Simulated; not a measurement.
# OF2, PBE: a self-consistent calculation at fixed positions

Program: an electronic-structure code (development build), plane waves with its own PAW datasets. The system is an isolated atom, molecule or cluster in a periodic box.

## Input

Lengths are in Å, energies in eV and positions fractional. Keys for the starting density, mixing and convergence are left out.

```yaml
crystal:
  lattice:
    - [12.525662, 0.0, 0.0]
    - [0.0, 13.535353, 0.0]
    - [0.0, 0.0, 13.110066]
  atoms:
    - { symbol: O, position: [0.477023957, 0.481438163, 0.544240214] }
    - { symbol: F, position: [0.522976043, 0.558560395, 0.529187801] }
    - { symbol: F, position: [0.481294993, 0.441439605, 0.455759786] }
kpoints:
  mp_grid: { grid: [1, 1, 1], shift: [0.0, 0.0, 0.0] }
magnetization:
  spin_polarized: false
scf:
  occupations: { method: cold, width: 0.0965 }
  lower_state_search: "off"
hamiltonian:
  pseudopotentials: { kind: paw }
  xc: pbe
basis:
  ecutwfc: 420
```

## Result

- Free energy: -2174.5646 eV per cell, -724.8549 eV per atom (its zero depends on the PAW datasets)
- Energy extrapolated to zero smearing: -2174.5646 eV per cell
- Valence electrons: 20
- k-points at the start of the run: 1
- Spin: not polarised

Electrons near each atom are the smooth valence density's integral over a sphere (radii in Å: O 0.95, F 0.96). The spheres may overlap, only waves up to 11 Å⁻¹ are summed, and the values aren't ionic charges.

| Atom | Electrons |
|---|---|
| O 1 | 6.47 |
| F 2 | 7.13 |
| F 3 | 6.95 |

Long-wave Fourier components of the smooth valence density, as its integral over the cell times exp(-iG·r), in electrons:

| h k l | d, Å | Re | Im |
|---|---|---|---|
| 0 1 0 | 13.535 | -18.7 | -0.70 |
| 0 0 1 | 13.110 | -19.0 | 0.96 |
| 1 0 0 | 12.526 | -19.4 | -0.67 |
| 0 1 1 | 9.417 | 16.9 | -0.37 |
| 0 1 -1 | 9.417 | 18.7 | 1.58 |
| 1 1 0 | 9.193 | 17.5 | 1.35 |
| 1 -1 0 | 9.193 | 18.9 | -0.03 |
| 1 0 1 | 9.056 | 18.3 | -0.32 |
| 1 0 -1 | 9.056 | 18.7 | 1.53 |
| 1 1 1 | 7.527 | -15.6 | -0.27 |
| 1 1 -1 | 7.527 | -17.7 | -2.12 |
| 1 -1 1 | 7.527 | -18.8 | 0.94 |
| 1 -1 -1 | 7.527 | -17.3 | -0.95 |
| 0 2 0 | 6.768 | 15.2 | 1.31 |

This state isn't known to be the ground state.
